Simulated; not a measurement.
# TmPb3, PBE: a self-consistent calculation at fixed positions

Program: an electronic-structure code (development build), plane waves with its own PAW datasets. The cell is strained, with displaced atoms. It was generated, and needn't be a real material.

## Input

Lengths are in Å, energies in eV and positions fractional. Keys for the starting density, mixing and convergence are left out.

```yaml
crystal:
  lattice:
    - [4.792404, -0.011156, -0.00431]
    - [-0.011156, 4.793999, -0.005016]
    - [-0.00431, -0.005016, 4.803178]
  atoms:
    - { symbol: Tm, position: [0.994695, 0.012136, 0.984128], spin: -0.07 }
    - { symbol: Pb, position: [0.983217, 0.536111, 0.50603], spin: 0.6 }
    - { symbol: Pb, position: [0.48997, 0.017979, 0.481069], spin: 0.6 }
    - { symbol: Pb, position: [0.514248, 0.485225, 0.015809], spin: 0.6 }
kpoints:
  mp_grid: { grid: [4, 4, 4], shift: [0.0, 0.0, 0.0] }
magnetization:
  spin_polarized: true
scf:
  occupations: { method: fermi_dirac, width: 0.0244 }
  lower_state_search: "off"
hamiltonian:
  pseudopotentials: { kind: paw }
  xc: pbe
basis:
  ecutwfc: 420
```

## Result

- Free energy: -48631.8176 eV per cell, -12157.9544 eV per atom (its zero depends on the PAW datasets)
- Valence electrons: 65
- Spin: collinear
- Total spin moment of the cell: about -1.2 μB

Electrons near each atom are the smooth valence density's integral over a sphere (radii in Å: Tm 1.40, Pb 1.40). The spheres may overlap, only waves up to 11 Å⁻¹ are summed, and the values aren't ionic charges. The spin moments are the program's own, from other spheres that don't overlap.

| Atom | Electrons | Spin moment, μB |
|---|---|---|
| Tm 1 | 20.86 | -1.24 |
| Pb 2 | 12.07 | 0.01 |
| Pb 3 | 12.06 | 0.01 |
| Pb 4 | 12.07 | 0.00 |

Long-wave Fourier components of the smooth valence density, as its integral over the cell times exp(-iG·r), in electrons:

| h k l | d, Å | Re | Im |
|---|---|---|---|
| 0 0 1 | 4.803 | 8.56 | 0.01 |
| 0 1 0 | 4.794 | 8.82 | -1.26 |
| 1 0 0 | 4.792 | 8.61 | 2.05 |
| 1 -1 0 | 3.397 | 8.69 | -3.91 |
| 0 1 -1 | 3.397 | 8.30 | -4.20 |
| 1 0 -1 | 3.396 | 8.38 | -2.86 |
| 0 1 1 | 3.389 | 8.03 | -1.80 |
| 1 0 1 | 3.389 | 8.22 | 4.76 |
| 1 1 0 | 3.381 | 8.39 | 0.75 |
| 1 -1 1 | 2.774 | 34.4 | 5.20 |
| 1 -1 -1 | 2.773 | 35.0 | 2.45 |
| 1 1 -1 | 2.768 | 35.2 | -3.15 |
| 1 1 1 | 2.761 | 35.2 | -0.41 |
| 0 0 2 | 2.402 | 30.1 | 2.46 |

This state isn't known to be the ground state. An open f shell has many self-consistent states, and a run often ends in a higher one.
